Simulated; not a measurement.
# S2Rh3Ce, PBE: a self-consistent calculation at fixed positions

Program: an electronic-structure code (development build), plane waves with its own PAW datasets. The cell is a known structure type with other elements put in, at an estimated volume. It was generated, and needn't be a real material.

## Input

Lengths are in Å, energies in eV and positions fractional. Keys for the starting density, mixing and convergence are left out.

```yaml
crystal:
  lattice:
    - [3.03197514, 5.25153175, 0.0]
    - [-3.03197514, 5.25153175, 0.0]
    - [0.0, 0.0, 3.4019434]
  atoms:
    - { symbol: S, position: [0.3333, 0.3334, 0.0], spin: 0.0 }
    - { symbol: S, position: [0.6666, 0.6667, 0.0], spin: 0.0 }
    - { symbol: Rh, position: [0.5, 0.5, 0.5], spin: 1.0 }
    - { symbol: Rh, position: [0.5, 0.0, 0.5], spin: 1.0 }
    - { symbol: Rh, position: [0.0, 0.5, 0.5], spin: 1.0 }
    - { symbol: Ce, position: [0.0, 0.0, 0.0], spin: 1.0 }
kpoints:
  mp_grid: { grid: [4, 4, 5], shift: [0.0, 0.0, 0.0] }
magnetization:
  spin_polarized: true
  magnetic_field: 54.58
scf:
  occupations: { method: cold, width: 0.064 }
hamiltonian:
  pseudopotentials: { kind: paw }
  xc: pbe
basis:
  ecutwfc: 420
```

## Result

- Free energy: -27591.0407 eV per cell, -4598.5068 eV per atom (its zero depends on the PAW datasets)
- Energy extrapolated to zero smearing: -27591.0381 eV per cell
- Valence electrons: 75
- k-points at the start of the run: 21
- Spin: collinear
- Total spin moment of the cell: about 1.4 μB

Electrons near each atom are the smooth valence density's integral over a sphere (radii in Å: S 1.32, Rh 1.40, Ce 1.40). The spheres may overlap, only waves up to 11 Å⁻¹ are summed, and the values aren't ionic charges. The spin moments are the program's own, from other spheres that don't overlap.

| Atom | Electrons | Spin moment, μB |
|---|---|---|
| S 1 | 5.61 | 0.00 |
| S 2 | 5.61 | 0.00 |
| Rh 3 | 16.31 | 0.01 |
| Rh 4 | 16.31 | 0.01 |
| Rh 5 | 16.31 | 0.01 |
| Ce 6 | 9.27 | 1.21 |

Long-wave Fourier components of the smooth valence density, as its integral over the cell times exp(-iG·r), in electrons:

| h k l | d, Å | Re | Im |
|---|---|---|---|
| 0 1 0 | 5.252 | -10.5 | 0.00 |
| 1 0 0 | 5.252 | -10.5 | 0.00 |
| 1 1 0 | 5.252 | -10.5 | 0.00 |
| 0 0 1 | 3.402 | -23.8 | 0.00 |
| 1 -1 0 | 3.032 | -1.06 | 0.00 |
| 2 1 0 | 3.032 | -1.06 | 0.00 |
| 1 2 0 | 3.032 | -1.06 | 0.00 |
| 0 1 1 | 2.855 | 12.0 | 0.00 |
| 0 1 -1 | 2.855 | 12.0 | 0.00 |
| 1 0 1 | 2.855 | 12.0 | 0.00 |
| 1 0 -1 | 2.855 | 12.0 | 0.00 |
| 1 1 1 | 2.855 | 12.0 | 0.00 |
| 1 1 -1 | 2.855 | 12.0 | 0.00 |
| 0 2 0 | 2.626 | 30.0 | 0.00 |

This state isn't known to be the ground state. An open f shell has many self-consistent states, and a run often ends in a higher one.
